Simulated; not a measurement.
# Sr2N, PBE: a self-consistent calculation at fixed positions

Program: an electronic-structure code (development build), plane waves with its own PAW datasets. The cell matches entry 1535927 of the Crystallography Open Database, at 0.977 times its volume per atom.

## Input

Lengths are in Å, energies in eV and positions fractional. Keys for the starting density, mixing and convergence are left out.

```yaml
crystal:
  lattice:
    - [1.866441, 3.23277, 0.0]
    - [-1.866441, 3.23277, 0.0]
    - [-1.866441, 1.077587, 6.478786]
  atoms:
    - { symbol: Sr, position: [0.2639, 0.4722, 0.7917] }
    - { symbol: Sr, position: [0.7361, 0.5278, 0.2083] }
    - { symbol: "N", position: [0.0, 0.0, 0.0] }
kpoints:
  mp_grid: { grid: [6, 6, 3], shift: [0.0, 0.0, 0.5] }
magnetization:
  spin_polarized: false
scf:
  occupations: { method: fermi_dirac, width: 0.0543 }
  lower_state_search: "off"
hamiltonian:
  pseudopotentials: { kind: paw }
  xc: pbe
basis:
  ecutwfc: 420
```

## Result

- Free energy: -7473.9389 eV per cell, -2491.3130 eV per atom (its zero depends on the PAW datasets)
- Energy extrapolated to zero smearing: -7473.9350 eV per cell
- Valence electrons: 25
- k-points at the start of the run: 34
- Spin: not polarised

Electrons near each atom are the smooth valence density's integral over a sphere (radii in Å: Sr 1.40, N 1.02). The spheres may overlap, only waves up to 11 Å⁻¹ are summed, and the values aren't ionic charges.

| Atom | Electrons |
|---|---|
| Sr 1 | 8.18 |
| Sr 2 | 8.18 |
| N 3 | 4.75 |

Long-wave Fourier components of the smooth valence density, as its integral over the cell times exp(-iG·r), in electrons:

| h k l | d, Å | Re | Im |
|---|---|---|---|
| 0 0 1 | 6.479 | 9.08 | 0.00 |
| 0 0 2 | 3.239 | -4.86 | 0.00 |
| 0 1 1 | 3.189 | 2.95 | 0.00 |
| 1 0 0 | 3.189 | 2.95 | 0.00 |
| 1 1 0 | 3.189 | 2.95 | 0.00 |
| 0 1 0 | 3.067 | -5.80 | 0.00 |
| 1 0 -1 | 3.067 | -5.80 | 0.00 |
| 1 1 1 | 3.067 | -5.80 | 0.00 |
| 0 1 2 | 2.692 | 10.9 | 0.00 |
| 1 0 1 | 2.692 | 10.9 | 0.00 |
| 1 1 -1 | 2.692 | 10.9 | 0.00 |
| 0 1 -1 | 2.486 | -0.19 | 0.00 |
| 1 0 -2 | 2.486 | -0.19 | 0.00 |
| 1 1 2 | 2.486 | -0.19 | 0.00 |

This state isn't known to be the ground state.
